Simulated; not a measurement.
# CrAgCs2Br6, PBEsol: a self-consistent calculation at fixed positions

Program: an electronic-structure code (development build), plane waves with its own PAW datasets. The cell is a known structure type with other elements put in, at an estimated volume. It was generated, and needn't be a real material.

## Input

Lengths are in Å, energies in eV and positions fractional. Keys for the starting density, mixing and convergence are left out.

```yaml
crystal:
  lattice:
    - [0.0, 5.36649791, 5.36649791]
    - [5.36649791, 0.0, 5.36649791]
    - [5.36649791, 5.36649791, 0.0]
  atoms:
    - { symbol: Cr, position: [0.0, 0.0, 0.0], spin: 3.0 }
    - { symbol: Ag, position: [0.5, 0.5, 0.5] }
    - { symbol: Cs, position: [0.25, 0.25, 0.25] }
    - { symbol: Cs, position: [0.75, 0.75, 0.75] }
    - { symbol: Br, position: [0.770194832, 0.229805168, 0.229805168] }
    - { symbol: Br, position: [0.229805168, 0.770194832, 0.770194832] }
    - { symbol: Br, position: [0.229805168, 0.770194832, 0.229805168] }
    - { symbol: Br, position: [0.770194832, 0.229805168, 0.770194832] }
    - { symbol: Br, position: [0.229805168, 0.229805168, 0.770194832] }
    - { symbol: Br, position: [0.770194832, 0.770194832, 0.229805168] }
kpoints:
  mp_grid: { grid: [3, 3, 3], shift: [0.0, 0.0, 0.0] }
magnetization:
  spin_polarized: true
scf:
  occupations: { method: fermi_dirac, width: 0.0305 }
hamiltonian:
  pseudopotentials: { kind: paw }
  xc: pbesol
basis:
  ecutwfc: 420
```

## Result

- Free energy: -38472.7307 eV per cell, -3847.2731 eV per atom (its zero depends on the PAW datasets)
- Energy extrapolated to zero smearing: -38472.7307 eV per cell
- Valence electrons: 93
- k-points at the start of the run: 4
- Spin: collinear
- Total spin moment of the cell: about 3.0 μB

Electrons near each atom are the smooth valence density's integral over a sphere (radii in Å: Cr 1.40, Ag 1.40, Cs 1.40, Br 1.40). The spheres may overlap, only waves up to 11 Å⁻¹ are summed, and the values aren't ionic charges. The spin moments are the program's own, from other spheres that don't overlap.

| Atom | Electrons | Spin moment, μB |
|---|---|---|
| Cr 1 | 13.34 | 2.72 |
| Ag 2 | 17.80 | -0.03 |
| Cs 3 | 6.68 | 0.01 |
| Cs 4 | 6.68 | 0.01 |
| Br 5 | 6.11 | -0.01 |
| Br 6 | 6.11 | -0.01 |
| Br 7 | 6.11 | -0.01 |
| Br 8 | 6.11 | -0.01 |
| Br 9 | 6.11 | -0.01 |
| Br 10 | 6.11 | -0.01 |

Long-wave Fourier components of the smooth valence density, as its integral over the cell times exp(-iG·r), in electrons:

| h k l | d, Å | Re | Im |
|---|---|---|---|
| 0 1 0 | 6.197 | -0.22 | 0.00 |
| 1 0 0 | 6.197 | -0.22 | 0.00 |
| 1 1 1 | 6.197 | -0.22 | 0.00 |
| 0 0 1 | 6.197 | -0.22 | 0.00 |
| 0 1 1 | 5.367 | 27.2 | 0.00 |
| 1 0 1 | 5.367 | 27.2 | 0.00 |
| 1 1 0 | 5.367 | 27.2 | 0.00 |
| 1 1 2 | 3.795 | 26.1 | 0.00 |
| 1 -1 0 | 3.795 | 26.1 | 0.00 |
| 0 1 -1 | 3.795 | 26.1 | 0.00 |
| 1 0 -1 | 3.795 | 26.1 | 0.00 |
| 1 2 1 | 3.795 | 26.1 | 0.00 |
| 2 1 1 | 3.795 | 26.1 | 0.00 |
| 0 2 1 | 3.236 | -4.35 | 0.00 |

This state isn't known to be the ground state.
